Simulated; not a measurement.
# Cu2S4, RPBE: a self-consistent calculation at fixed positions

Program: an electronic-structure code (development build), plane waves with its own PAW datasets. The cell is a known structure type with other elements put in, at an estimated volume. It was generated, and needn't be a real material.

## Input

Lengths are in Å, energies in eV and positions fractional. Keys for the starting density, mixing and convergence are left out.

```yaml
crystal:
  lattice:
    - [0.0, 6.05803251, 0.0]
    - [-1.74880487, 3.02901625, 5.63664361]
    - [1.74880487, 3.02901625, 5.63664361]
  atoms:
    - { symbol: Cu, position: [0.0, 0.0, 0.0], spin: 1, spin_axis: [0.03892, 0.22707, -0.9731] }
    - { symbol: Cu, position: [0.5, 0.5, 0.5], spin: 1, spin_axis: [0.60814, -0.78806, 0.09553] }
    - { symbol: S, position: [0.208735, 0.124605, 0.124595] }
    - { symbol: S, position: [0.708735, 0.624605, 0.624595] }
    - { symbol: S, position: [0.291265, 0.375395, 0.375405] }
    - { symbol: S, position: [0.791265, 0.875395, 0.875405] }
kpoints:
  mp_grid: { grid: [4, 5, 5], shift: [0.0, 0.0, 0.0] }
magnetization:
  noncollinear: true
  spin_orbit: false
scf:
  occupations: { method: fermi_dirac }
hamiltonian:
  pseudopotentials: { kind: paw }
  xc: rpbe
basis:
  ecutwfc: 420
```

## Result

- Free energy: -16880.9161 eV per cell, -2813.4860 eV per atom (its zero depends on the PAW datasets)
- Energy extrapolated to zero smearing: -16880.8194 eV per cell
- Valence electrons: 62
- k-points at the start of the run: 33
- Spin: spinor wavefunctions, with every site's spin moment under 0.01 μB

Electrons near each atom are the smooth valence density's integral over a sphere (radii in Å: Cu 1.40, S 1.32). The spheres may overlap, only waves up to 11 Å⁻¹ are summed, and the values aren't ionic charges.

| Atom | Electrons |
|---|---|
| Cu 1 | 18.47 |
| Cu 2 | 18.47 |
| S 3 | 5.07 |
| S 4 | 5.07 |
| S 5 | 5.07 |
| S 6 | 5.07 |

Long-wave Fourier components of the smooth valence density, as the integral over the cell of the density times exp(-iG·r), in electrons:

| h k l | d, Å | Re | Im |
|---|---|---|---|
| 0 1 1 | 5.637 | 34.8 | 0.00 |
| 1 0 1 | 3.029 | 23.9 | 0.00 |
| 1 1 0 | 3.029 | 23.9 | 0.00 |
| 2 1 1 | 3.029 | 23.9 | 0.00 |
| 0 2 2 | 2.818 | 19.0 | 0.00 |
| 1 0 -1 | 2.668 | 34.2 | 0.00 |
| 1 -1 0 | 2.668 | 34.2 | 0.00 |
| 1 1 2 | 2.668 | 20.3 | 0.00 |
| 1 2 1 | 2.668 | 20.3 | 0.00 |
| 2 0 0 | 2.668 | 20.2 | 0.00 |
| 2 2 2 | 2.668 | 34.2 | 0.00 |
| 1 -2 -1 | 2.063 | 25.0 | 0.00 |
| 1 -1 -2 | 2.063 | 25.0 | 0.00 |
| 1 2 3 | 2.063 | 24.9 | 0.00 |

This state isn't known to be the ground state.
